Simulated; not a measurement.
# Tl6I2Ir2, r2SCAN: a self-consistent calculation at fixed positions

Program: an electronic-structure code (development build), plane waves with its own PAW datasets. The cell is a known structure type with other elements put in, at an estimated volume. It was generated, and needn't be a real material.

## Input

Lengths are in Å, energies in eV and positions fractional. Keys for the starting density, mixing and convergence are left out.

```yaml
crystal:
  lattice:
    - [3.67123177, 6.35875959, 0.0]
    - [-3.67123177, 6.35875959, 0.0]
    - [0.0, 0.0, 6.53410691]
  atoms:
    - { symbol: Tl, position: [0.16078, 0.16078, 0.25] }
    - { symbol: Tl, position: [0.83922, 0.32156, 0.75] }
    - { symbol: Tl, position: [0.67844, 0.16078, 0.25] }
    - { symbol: Tl, position: [0.83922, 0.83922, 0.75] }
    - { symbol: Tl, position: [0.16078, 0.67844, 0.25] }
    - { symbol: Tl, position: [0.32156, 0.83922, 0.75] }
    - { symbol: I, position: [0.66667, 0.66666, 0.25] }
    - { symbol: I, position: [0.33333, 0.33334, 0.75] }
    - { symbol: Ir, position: [0.0, 0.0, 0.0] }
    - { symbol: Ir, position: [0.0, 0.0, 0.5] }
kpoints:
  mp_grid: { grid: [3, 3, 3], shift: [0.0, 0.0, 0.5] }
magnetization:
  spin_polarized: false
scf:
  occupations: { method: fermi_dirac, width: 0.034 }
  lower_state_search: "off"
hamiltonian:
  pseudopotentials: { kind: paw }
  xc: r2scan
basis:
  ecutwfc: 500
```

## Result

- Free energy: -107703.0465 eV per cell, -10770.3047 eV per atom (its zero depends on the PAW datasets)
- Energy extrapolated to zero smearing: -107703.0375 eV per cell
- Valence electrons: 146
- k-points at the start of the run: 6
- Spin: not polarised

Electrons near each atom are the smooth valence density's integral over a sphere (radii in Å: Tl 1.40, I 1.40, Ir 1.40). The spheres may overlap, only waves up to 11 Å⁻¹ are summed, and the values aren't ionic charges.

| Atom | Electrons |
|---|---|
| Tl 1 | 11.34 |
| Tl 2 | 11.34 |
| Tl 3 | 11.34 |
| Tl 4 | 11.34 |
| Tl 5 | 11.34 |
| Tl 6 | 11.34 |
| I 7 | 15.07 |
| I 8 | 15.07 |
| Ir 9 | 16.26 |
| Ir 10 | 16.26 |

Long-wave Fourier components of the smooth valence density, as its integral over the cell times exp(-iG·r), in electrons:

| h k l | d, Å | Re | Im |
|---|---|---|---|
| 0 1 0 | 6.359 | 28.9 | 0.00 |
| 1 0 0 | 6.359 | 28.9 | 0.00 |
| 1 1 0 | 6.359 | 28.9 | 0.00 |
| 0 1 1 | 4.557 | 7.82 | 0.00 |
| 0 1 -1 | 4.557 | -7.82 | 0.00 |
| 1 0 1 | 4.557 | 7.82 | 0.00 |
| 1 0 -1 | 4.557 | -7.82 | 0.00 |
| 1 1 1 | 4.557 | -7.82 | 0.00 |
| 1 1 -1 | 4.557 | 7.82 | 0.00 |
| 1 -1 0 | 3.671 | 31.2 | 0.00 |
| 2 1 0 | 3.671 | 31.2 | 0.00 |
| 1 2 0 | 3.671 | 31.2 | 0.00 |
| 0 0 2 | 3.267 | -44.9 | 0.00 |
| 0 2 0 | 3.179 | -11.4 | 0.00 |

This state isn't known to be the ground state.
